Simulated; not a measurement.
# Pb2Sb2O4Cl2, r2SCAN: a self-consistent calculation at fixed positions

Program: an electronic-structure code (development build), plane waves with its own PAW datasets. The cell is strained, with displaced atoms. It was generated, and needn't be a real material.

## Input

Lengths are in Å, energies in eV and positions fractional. Keys for the starting density, mixing and convergence are left out.

```yaml
crystal:
  lattice:
    - [5.449097, -0.085692, 0.103823]
    - [2.818186, -6.055819, 0.224943]
    - [-0.100951, 0.153969, -5.272933]
  atoms:
    - { symbol: Pb, position: [0.379556, 0.245711, 0.763845] }
    - { symbol: Pb, position: [0.598989, 0.773141, 0.241428] }
    - { symbol: Sb, position: [0.079529, 0.835874, 0.758441] }
    - { symbol: Sb, position: [0.922736, 0.171805, 0.25301] }
    - { symbol: O, position: [0.223808, 0.9766, 0.013666] }
    - { symbol: O, position: [0.779914, 0.993169, 0.515748] }
    - { symbol: O, position: [0.751002, 0.001447, 0.003435] }
    - { symbol: O, position: [0.209697, 0.015204, 0.49214] }
    - { symbol: Cl, position: [0.743652, 0.483399, 0.733946] }
    - { symbol: Cl, position: [0.232618, 0.507777, 0.254041] }
kpoints:
  mp_grid: { grid: [4, 3, 4], shift: [0.5, 0.5, 0.0] }
magnetization:
  spin_polarized: false
scf:
  occupations: { method: fermi_dirac, width: 0.0104 }
  lower_state_search: "off"
hamiltonian:
  pseudopotentials: { kind: paw }
  xc: r2scan
basis:
  ecutwfc: 500
```

## Result

- Free energy: -41284.1529 eV per cell, -4128.4153 eV per atom (its zero depends on the PAW datasets)
- Energy extrapolated to zero smearing: -41284.1529 eV per cell
- Valence electrons: 96
- k-points at the start of the run: 24
- Spin: not polarised

Electrons near each atom are the smooth valence density's integral over a sphere (radii in Å: Pb 1.40, Sb 1.40, O 0.95, Cl 1.28). The spheres may overlap, only waves up to 11 Å⁻¹ are summed, and the values aren't ionic charges.

| Atom | Electrons |
|---|---|
| Pb 1 | 11.86 |
| Pb 2 | 11.91 |
| Sb 3 | 13.46 |
| Sb 4 | 13.37 |
| O 5 | 5.88 |
| O 6 | 5.76 |
| O 7 | 5.76 |
| O 8 | 5.81 |
| Cl 9 | 6.25 |
| Cl 10 | 6.25 |

Long-wave Fourier components of the smooth valence density, as its integral over the cell times exp(-iG·r), in electrons:

| h k l | d, Å | Re | Im |
|---|---|---|---|
| 0 1 0 | 6.003 | 24.8 | -0.24 |
| 0 0 1 | 5.264 | 1.20 | -0.40 |
| 1 1 0 | 5.015 | 8.89 | -0.38 |
| 1 0 0 | 4.904 | 8.05 | -1.01 |
| 0 1 -1 | 4.075 | -0.18 | 2.27 |
| 0 1 1 | 3.850 | 1.65 | 0.44 |
| 1 1 -1 | 3.740 | 15.4 | 0.14 |
| 1 0 -1 | 3.606 | -13.0 | -0.89 |
| 1 0 1 | 3.571 | 9.00 | -0.85 |
| 1 1 1 | 3.530 | -16.0 | 2.14 |
| 1 2 0 | 3.271 | 11.5 | -0.09 |
| 1 -1 0 | 3.180 | 11.0 | 1.27 |
| 0 2 0 | 3.002 | 1.02 | 3.31 |
| 1 2 -1 | 2.868 | 37.1 | 0.58 |

This state isn't known to be the ground state.
